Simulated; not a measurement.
# Mo2Cl7O2As, PBE: a self-consistent calculation at fixed positions

Program: an electronic-structure code (development build), plane waves with its own PAW datasets. The cell is a crystal's, with a point defect. It was generated, and needn't be a real material.

## Input

Lengths are in Å, energies in eV and positions fractional. Keys for the starting density, mixing and convergence are left out.

```yaml
crystal:
  lattice:
    - [6.209598, -0.070718, -0.167603]
    - [-0.177344, 7.130846, 0.157359]
    - [-2.344798, -1.675696, 6.842372]
  atoms:
    - { symbol: Mo, position: [0.087069, 0.282339, 0.221051] }
    - { symbol: Mo, position: [0.912082, 0.72011, 0.766747] }
    - { symbol: Cl, position: [0.369859, 0.276223, 0.524954] }
    - { symbol: Cl, position: [0.624962, 0.72737, 0.496096] }
    - { symbol: Cl, position: [0.80696, 0.091193, 0.333777] }
    - { symbol: Cl, position: [0.179927, 0.870542, 0.673674] }
    - { symbol: O, position: [0.998222, 0.514522, 0.293035] }
    - { symbol: O, position: [0.989846, 0.471483, 0.724194] }
    - { symbol: Cl, position: [0.805182, 0.147496, 0.885504] }
    - { symbol: Cl, position: [0.178204, 0.875459, 0.118514] }
    - { symbol: As, position: [0.328904, 0.331822, 0.061746] }
    - { symbol: Cl, position: [0.673796, 0.692334, 0.931759] }
kpoints:
  mp_grid: { grid: [3, 3, 3], shift: [0.5, 0.0, 0.5] }
magnetization:
  spin_polarized: false
scf:
  occupations: { method: fermi_dirac }
  lower_state_search: "off"
hamiltonian:
  pseudopotentials: { kind: paw }
  xc: pbe
basis:
  ecutwfc: 420
```

## Result

- Free energy: -23462.6738 eV per cell, -1955.2228 eV per atom (its zero depends on the PAW datasets)
- Energy extrapolated to zero smearing: -23462.5469 eV per cell
- Valence electrons: 104
- k-points at the start of the run: 14
- Spin: not polarised

Electrons near each atom are the smooth valence density's integral over a sphere (radii in Å: Mo 1.40, Cl 1.28, O 0.95, As 1.40). The spheres may overlap, only waves up to 11 Å⁻¹ are summed, and the values aren't ionic charges.

| Atom | Electrons |
|---|---|
| Mo 1 | 12.96 |
| Mo 2 | 12.89 |
| Cl 3 | 6.16 |
| Cl 4 | 6.23 |
| Cl 5 | 6.10 |
| Cl 6 | 6.17 |
| O 7 | 5.51 |
| O 8 | 5.47 |
| Cl 9 | 6.15 |
| Cl 10 | 6.14 |
| As 11 | 13.81 |
| Cl 12 | 6.21 |

Long-wave Fourier components of the smooth valence density, as its integral over the cell times exp(-iG·r), in electrons:

| h k l | d, Å | Re | Im |
|---|---|---|---|
| 0 1 0 | 6.950 | -9.20 | -6.17 |
| 0 0 1 | 6.811 | 10.1 | -1.63 |
| 1 0 0 | 5.810 | 22.7 | -5.57 |
| 0 1 -1 | 5.519 | 23.5 | -7.51 |
| 1 0 -1 | 5.474 | 16.5 | -7.21 |
| 1 -1 0 | 4.726 | 15.2 | 0.98 |
| 1 1 -1 | 4.463 | 6.45 | 3.15 |
| 0 1 1 | 4.399 | -26.4 | -6.53 |
| 1 1 0 | 4.230 | -21.0 | 6.91 |
| 1 -1 -1 | 4.154 | -11.0 | 3.76 |
| 1 0 1 | 3.807 | -12.5 | -5.17 |
| 1 -1 1 | 3.659 | 26.4 | -2.47 |
| 1 0 -2 | 3.531 | -7.40 | -6.52 |
| 0 2 0 | 3.475 | -23.1 | 8.42 |

This state isn't known to be the ground state.
